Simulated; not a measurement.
# Sn4Mn12N4, a composed functional: a self-consistent calculation at fixed positions

Program: an electronic-structure code (development build), plane waves with its own PAW datasets. The cell is strained, with displaced atoms. It was generated, and needn't be a real material.

## Input

Lengths are in Å, energies in eV and positions fractional. Keys for the starting density, mixing and convergence are left out.

```yaml
crystal:
  lattice:
    - [4.188798, 0.013837, -4.006338]
    - [0.080964, 8.167595, 0.05329]
    - [4.153384, 0.067127, 3.970924]
  atoms:
    - { symbol: Sn, position: [0.995606, 0.999597, 0.995791], spin: 0.0 }
    - { symbol: Sn, position: [0.997751, 0.498078, 0.001621], spin: 0.0 }
    - { symbol: Sn, position: [0.500216, 0.999508, 0.505343], spin: 0.0 }
    - { symbol: Sn, position: [0.495369, 0.502689, 0.501675], spin: 0.0 }
    - { symbol: Mn, position: [0.255447, 0.246623, 0.749661], spin: 4.5 }
    - { symbol: Mn, position: [0.247384, 0.749258, 0.752944], spin: 4.5 }
    - { symbol: Mn, position: [0.748774, 0.25128, 0.2483], spin: 4.5 }
    - { symbol: Mn, position: [0.743478, 0.7483, 0.247808], spin: 4.5 }
    - { symbol: Mn, position: [0.996696, 0.99864, 0.496301], spin: 4.5 }
    - { symbol: Mn, position: [0.996135, 0.503695, 0.494009], spin: 4.5 }
    - { symbol: Mn, position: [0.502516, 0.99833, 0.00282], spin: 4.5 }
    - { symbol: Mn, position: [0.503516, 0.498968, 0.997612], spin: 4.5 }
    - { symbol: Mn, position: [0.253637, 0.251469, 0.250123], spin: 4.5 }
    - { symbol: Mn, position: [0.250369, 0.749559, 0.250166], spin: 4.5 }
    - { symbol: Mn, position: [0.74776, 0.248449, 0.753765], spin: 4.5 }
    - { symbol: Mn, position: [0.750492, 0.751098, 0.753453], spin: 4.5 }
    - { symbol: "N", position: [0.998841, 0.249578, 0.508086], spin: 0.0 }
    - { symbol: "N", position: [0.004476, 0.748942, 0.49587], spin: 0.0 }
    - { symbol: "N", position: [0.50017, 0.243561, 0.997828], spin: 0.0 }
    - { symbol: "N", position: [0.499232, 0.752916, 0.999037], spin: 0.0 }
kpoints:
  mp_grid: { grid: [3, 3, 3], shift: [0.0, 0.0, 0.0] }
magnetization:
  spin_polarized: true
scf:
  occupations: { method: fermi_dirac }
hamiltonian:
  pseudopotentials: { kind: paw }
  xc: { exchange: { slater: 0.33, pbe: 0.67 }, correlation: lyp }
basis:
  ecutwfc: 420
```

## Result

- Free energy: -71792.5496 eV per cell, -3589.6275 eV per atom (its zero depends on the PAW datasets)
- Energy extrapolated to zero smearing: -71792.3058 eV per cell
- Valence electrons: 256
- k-points at the start of the run: 14
- Spin: collinear

Electrons near each atom are the smooth valence density's integral over a sphere (radii in Å: Sn 1.40, Mn 1.40, N 1.02). The spheres may overlap, only waves up to 11 Å⁻¹ are summed, and the values aren't ionic charges. The spin moments are the program's own, from other spheres that don't overlap.

| Atom | Electrons | Spin moment, μB |
|---|---|---|
| Sn 1 | 12.43 | -0.01 |
| Sn 2 | 12.43 | -0.01 |
| Sn 3 | 12.43 | -0.01 |
| Sn 4 | 12.43 | -0.01 |
| Mn 5 | 14.60 | 2.51 |
| Mn 6 | 14.58 | 2.50 |
| Mn 7 | 14.54 | 2.55 |
| Mn 8 | 14.58 | 2.49 |
| Mn 9 | 14.62 | 2.57 |
| Mn 10 | 14.64 | 2.54 |
| Mn 11 | 14.73 | -2.39 |
| Mn 12 | 14.58 | -2.50 |
| Mn 13 | 14.68 | -2.40 |
| Mn 14 | 14.78 | -2.31 |
| Mn 15 | 14.80 | -2.30 |
| Mn 16 | 14.72 | -2.33 |
| N 17 | 4.96 | -0.03 |
| N 18 | 5.00 | -0.03 |
| N 19 | 5.02 | 0.02 |
| N 20 | 5.01 | 0.02 |

Long-wave Fourier components of the smooth valence density, as its integral over the cell times exp(-iG·r), in electrons:

| h k l | d, Å | Re | Im |
|---|---|---|---|
| 0 1 0 | 8.166 | 0.30 | 0.65 |
| 1 0 0 | 5.790 | -1.39 | 1.18 |
| 0 0 1 | 5.739 | 1.16 | 0.05 |
| 0 1 1 | 4.747 | 0.63 | 0.84 |
| 1 1 0 | 4.732 | -0.08 | 1.00 |
| 1 -1 0 | 4.715 | -0.47 | -0.46 |
| 0 1 -1 | 4.645 | -0.11 | -1.63 |
| 1 0 1 | 4.170 | -23.9 | 0.95 |
| 0 2 0 | 4.083 | -23.8 | -0.79 |
| 1 0 -1 | 3.988 | -23.8 | 1.77 |
| 1 1 1 | 3.744 | -0.88 | 0.14 |
| 1 -1 1 | 3.685 | 0.23 | 0.80 |
| 1 -1 -1 | 3.603 | -0.91 | -0.54 |
| 1 1 -1 | 3.565 | 0.64 | -1.14 |

This state isn't known to be the ground state.
